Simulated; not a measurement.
# TlSe2Fe2, HSE06: a self-consistent calculation at fixed positions

Program: an electronic-structure code (development build), plane waves with its own PAW datasets. The cell is a known structure type with other elements put in, at an estimated volume. It was generated, and needn't be a real material.

## Input

Lengths are in Å, energies in eV and positions fractional. Keys for the starting density, mixing and convergence are left out.

```yaml
crystal:
  lattice:
    - [0.0, 3.865247, 0.0]
    - [3.865247, 0.0, 0.0]
    - [1.932623, 1.932623, -6.779415]
  atoms:
    - { symbol: Tl, position: [0.0, 0.0, 0.0] }
    - { symbol: Se, position: [0.3537, 0.3537, 0.2926] }
    - { symbol: Se, position: [0.6463, 0.6463, 0.7074] }
    - { symbol: Fe, position: [0.75, 0.25, 0.5], spin: 4.0 }
    - { symbol: Fe, position: [0.25, 0.75, 0.5], spin: 4.0 }
kpoints:
  mp_grid: { grid: [5, 5, 3], shift: [0, 0, 0] }
magnetization:
  spin_polarized: true
scf:
  occupations: { method: cold, width: 0.012 }
hamiltonian:
  pseudopotentials: { kind: paw }
  xc: hse06
basis:
  ecutwfc: 420
```

## Result

- Free energy: -31348.3871 eV per cell, -6269.6774 eV per atom (its zero depends on the PAW datasets)
- Energy extrapolated to zero smearing: -31348.3871 eV per cell
- Valence electrons: 77
- k-points at the start of the run: 24
- Spin: collinear
- Total spin moment of the cell: about 7.0 μB

Electrons near each atom are the smooth valence density's integral over a sphere (radii in Å: Tl 1.40, Se 1.40, Fe 1.40). The spheres may overlap, only waves up to 11 Å⁻¹ are summed, and the values aren't ionic charges. The spin moments are the program's own, from other spheres that don't overlap.

| Atom | Electrons | Spin moment, μB |
|---|---|---|
| Tl 1 | 11.15 | 0.03 |
| Se 2 | 15.38 | 0.11 |
| Se 3 | 15.38 | 0.11 |
| Fe 4 | 15.74 | 3.15 |
| Fe 5 | 15.74 | 3.15 |

Long-wave Fourier components of the smooth valence density, as its integral over the cell times exp(-iG·r), in electrons:

| h k l | d, Å | Re | Im |
|---|---|---|---|
| 0 0 1 | 6.779 | -26.1 | 0.00 |
| 0 1 0 | 3.717 | -6.58 | 0.00 |
| 0 1 1 | 3.717 | -6.59 | 0.00 |
| 1 0 0 | 3.717 | -6.58 | 0.00 |
| 1 0 1 | 3.717 | -6.59 | 0.00 |
| 0 0 2 | 3.390 | 11.8 | 0.00 |
| 0 1 2 | 2.938 | 26.7 | 0.00 |
| 0 1 -1 | 2.938 | 26.7 | 0.00 |
| 1 0 2 | 2.938 | 26.7 | 0.00 |
| 1 0 -1 | 2.938 | 26.7 | 0.00 |
| 1 1 1 | 2.733 | 5.09 | 0.00 |
| 1 -1 0 | 2.733 | 5.09 | 0.00 |
| 1 1 2 | 2.535 | 21.2 | 0.00 |
| 1 -1 1 | 2.535 | 21.2 | 0.00 |

This state isn't known to be the ground state.
